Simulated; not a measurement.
# BTe2, a composed functional: a self-consistent calculation at fixed positions

Program: an electronic-structure code (development build), plane waves with its own PAW datasets. The cell is a known structure type with other elements put in, at an estimated volume. It was generated, and needn't be a real material.

## Input

Lengths are in Å, energies in eV and positions fractional. Keys for the starting density, mixing and convergence are left out.

```yaml
crystal:
  lattice:
    - [4.064018, 0.0, 0.0]
    - [-2.032009, 3.519544, 0.0]
    - [0.0, 0.0, 6.371393]
  atoms:
    - { symbol: B, position: [0.0, 0.0, 0.0] }
    - { symbol: Te, position: [0.33333, 0.66667, 0.265] }
    - { symbol: Te, position: [0.66667, 0.33333, 0.735] }
kpoints:
  mp_grid: { grid: [5, 5, 3], shift: [0.0, 0.0, 0.5] }
magnetization:
  spin_polarized: false
scf:
  occupations: { method: fermi_dirac, width: 0.0248 }
  lower_state_search: "off"
hamiltonian:
  pseudopotentials: { kind: paw }
  xc: { exchange: r2scan, correlation: pbesol }
basis:
  ecutwfc: 500
```

## Result

- Free energy: -14161.5445 eV per cell, -4720.5148 eV per atom (its zero depends on the PAW datasets)
- Energy extrapolated to zero smearing: -14161.5374 eV per cell
- Valence electrons: 35
- k-points at the start of the run: 12
- Spin: not polarised

Electrons near each atom are the smooth valence density's integral over a sphere (radii in Å: B 1.15, Te 1.40). The spheres may overlap, only waves up to 11 Å⁻¹ are summed, and the values aren't ionic charges.

| Atom | Electrons |
|---|---|
| B 1 | 1.97 |
| Te 2 | 13.83 |
| Te 3 | 13.83 |

Long-wave Fourier components of the smooth valence density, as its integral over the cell times exp(-iG·r), in electrons:

| h k l | d, Å | Re | Im |
|---|---|---|---|
| 0 0 1 | 6.371 | -0.17 | 0.00 |
| 1 0 0 | 3.519 | -9.03 | 0.00 |
| 1 -1 0 | 3.519 | -9.03 | 0.00 |
| 0 1 0 | 3.519 | -9.03 | 0.00 |
| 0 0 2 | 3.186 | -17.9 | 0.00 |
| 0 1 1 | 3.081 | 18.6 | 0.00 |
| 0 1 -1 | 3.081 | -14.3 | 0.00 |
| 1 0 1 | 3.081 | -14.3 | 0.00 |
| 1 0 -1 | 3.081 | 18.6 | 0.00 |
| 1 -1 1 | 3.081 | 18.6 | 0.00 |
| 1 -1 -1 | 3.081 | -14.3 | 0.00 |
| 0 1 2 | 2.362 | 5.40 | 0.00 |
| 0 1 -2 | 2.362 | 10.2 | 0.00 |
| 1 0 2 | 2.362 | 10.2 | 0.00 |

This state isn't known to be the ground state.
